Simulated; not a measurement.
# Cu2S4, PBE +U: a self-consistent calculation at fixed positions

Program: an electronic-structure code (development build), plane waves with its own PAW datasets. The cell is a known structure type with other elements put in, at an estimated volume. It was generated, and needn't be a real material.

## Input

Lengths are in Å, energies in eV and positions fractional. Keys for the starting density, mixing and convergence are left out.

```yaml
crystal:
  lattice:
    - [4.57513158, 0.0, 0.0]
    - [0.0, 5.51914153, 0.0]
    - [0.0, 0.0, 3.41943153]
  atoms:
    - { symbol: Cu, position: [0.0, 0.0, 0.0] }
    - { symbol: Cu, position: [0.5, 0.5, 0.5] }
    - { symbol: S, position: [0.2135, 0.3691, 0.0] }
    - { symbol: S, position: [0.7865, 0.6309, 0.0] }
    - { symbol: S, position: [0.7135, 0.1309, 0.5] }
    - { symbol: S, position: [0.2865, 0.8691, 0.5] }
kpoints:
  mp_grid: { grid: [4, 3, 5], shift: [0.5, 0.0, 0.0] }
magnetization:
  spin_polarized: true
scf:
  occupations: { method: fermi_dirac }
hamiltonian:
  pseudopotentials: { kind: paw }
  xc: pbe
  hubbard:
    projectors: all-electron-atomic
    sites: [{ species: Cu, l: d, u: 7.75, j: 0.44 }]
basis:
  ecutwfc: 420
```

## Result

- Free energy: -16855.5094 eV per cell, -2809.2516 eV per atom (its zero depends on the PAW datasets)
- Energy extrapolated to zero smearing: -16855.4637 eV per cell
- Valence electrons: 62
- k-points at the start of the run: 12
- Spin: collinear, with every site's spin moment under 0.01 μB

Electrons near each atom are the smooth valence density's integral over a sphere (radii in Å: Cu 1.40, S 1.32). The spheres may overlap, only waves up to 11 Å⁻¹ are summed, and the values aren't ionic charges.

| Atom | Electrons |
|---|---|
| Cu 1 | 19.31 |
| Cu 2 | 19.31 |
| S 3 | 5.35 |
| S 4 | 5.35 |
| S 5 | 5.35 |
| S 6 | 5.35 |

Long-wave Fourier components of the smooth valence density, as its integral over the cell times exp(-iG·r), in electrons:

| h k l | d, Å | Re | Im |
|---|---|---|---|
| 1 1 0 | 3.522 | 29.1 | 0.00 |
| 1 -1 0 | 3.522 | 29.1 | 0.00 |
| 0 1 1 | 2.907 | 22.2 | 0.00 |
| 0 1 -1 | 2.907 | 22.2 | 0.00 |
| 0 2 0 | 2.760 | 27.4 | 0.00 |
| 1 0 1 | 2.739 | 29.9 | 0.00 |
| 1 0 -1 | 2.739 | 29.9 | 0.00 |
| 1 1 1 | 2.454 | -4.67 | 0.00 |
| 1 1 -1 | 2.454 | -4.67 | 0.00 |
| 1 -1 1 | 2.454 | 4.67 | 0.00 |
| 1 -1 -1 | 2.454 | 4.67 | 0.00 |
| 1 2 0 | 2.363 | 5.91 | 0.00 |
| 1 -2 0 | 2.363 | -5.91 | 0.00 |
| 2 0 0 | 2.288 | 20.0 | 0.00 |

This state isn't known to be the ground state.
